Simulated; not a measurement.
# La2Co2O3Se2, PBE: a self-consistent calculation at fixed positions

Program: an electronic-structure code (development build), plane waves with its own PAW datasets. The cell is disordered. It was generated, and needn't be a real material.

## Input

Lengths are in Å, energies in eV and positions fractional. Keys for the starting density, mixing and convergence are left out.

```yaml
crystal:
  lattice:
    - [5.514465, -0.318694, 0.061886]
    - [0.232584, 5.878407, 0.192153]
    - [-1.09139, -0.445606, 5.094417]
  atoms:
    - { symbol: La, position: [0.335321, 0.915714, 0.683806] }
    - { symbol: La, position: [0.036692, 0.368833, 0.332756] }
    - { symbol: Co, position: [0.590342, 0.782594, 0.225648] }
    - { symbol: Co, position: [0.744147, 0.567685, 0.842825] }
    - { symbol: O, position: [0.533943, 0.492281, 0.449226] }
    - { symbol: O, position: [0.4548, 0.151856, 0.151581] }
    - { symbol: O, position: [0.836853, 0.211888, 0.721556] }
    - { symbol: Se, position: [0.310261, 0.448239, 0.893888] }
    - { symbol: Se, position: [0.060679, 0.838172, 0.122905] }
kpoints:
  mp_grid: { grid: [4, 3, 4], shift: [0.0, 0.5, 0.0] }
magnetization:
  spin_polarized: false
scf:
  occupations: { method: fermi_dirac }
  lower_state_search: "off"
hamiltonian:
  pseudopotentials: { kind: paw }
  xc: pbe
basis:
  ecutwfc: 420
```

## Result

- Free energy: -35391.9303 eV per cell, -3932.4367 eV per atom (its zero depends on the PAW datasets)
- Energy extrapolated to zero smearing: -35391.7280 eV per cell
- Valence electrons: 106
- k-points at the start of the run: 26
- Spin: not polarised

Electrons near each atom are the smooth valence density's integral over a sphere (radii in Å: La 1.40, Co 1.39, O 0.95, Se 1.40). The spheres may overlap, only waves up to 11 Å⁻¹ are summed, and the values aren't ionic charges.

| Atom | Electrons |
|---|---|
| La 1 | 8.18 |
| La 2 | 8.15 |
| Co 3 | 16.22 |
| Co 4 | 16.39 |
| O 5 | 5.43 |
| O 6 | 5.41 |
| O 7 | 5.39 |
| Se 8 | 14.98 |
| Se 9 | 15.05 |

Long-wave Fourier components of the smooth valence density, as its integral over the cell times exp(-iG·r), in electrons:

| h k l | d, Å | Re | Im |
|---|---|---|---|
| 0 1 0 | 5.872 | -16.5 | 16.9 |
| 1 0 0 | 5.418 | -9.96 | 1.39 |
| 0 0 1 | 5.120 | 21.8 | -3.84 |
| 1 0 -1 | 4.144 | 4.39 | -4.10 |
| 1 -1 0 | 4.044 | 13.1 | -2.41 |
| 0 1 -1 | 3.992 | -18.7 | 26.7 |
| 1 1 0 | 3.923 | -3.16 | -11.2 |
| 0 1 1 | 3.738 | 8.93 | -7.71 |
| 1 1 -1 | 3.436 | -6.72 | 3.52 |
| 1 0 1 | 3.406 | 0.08 | -1.74 |
| 1 -1 -1 | 3.338 | 2.74 | -7.38 |
| 1 -1 1 | 3.030 | 14.9 | -9.93 |
| 0 2 0 | 2.936 | 1.02 | 13.0 |
| 1 1 1 | 2.869 | 0.88 | 17.1 |

This state isn't known to be the ground state.
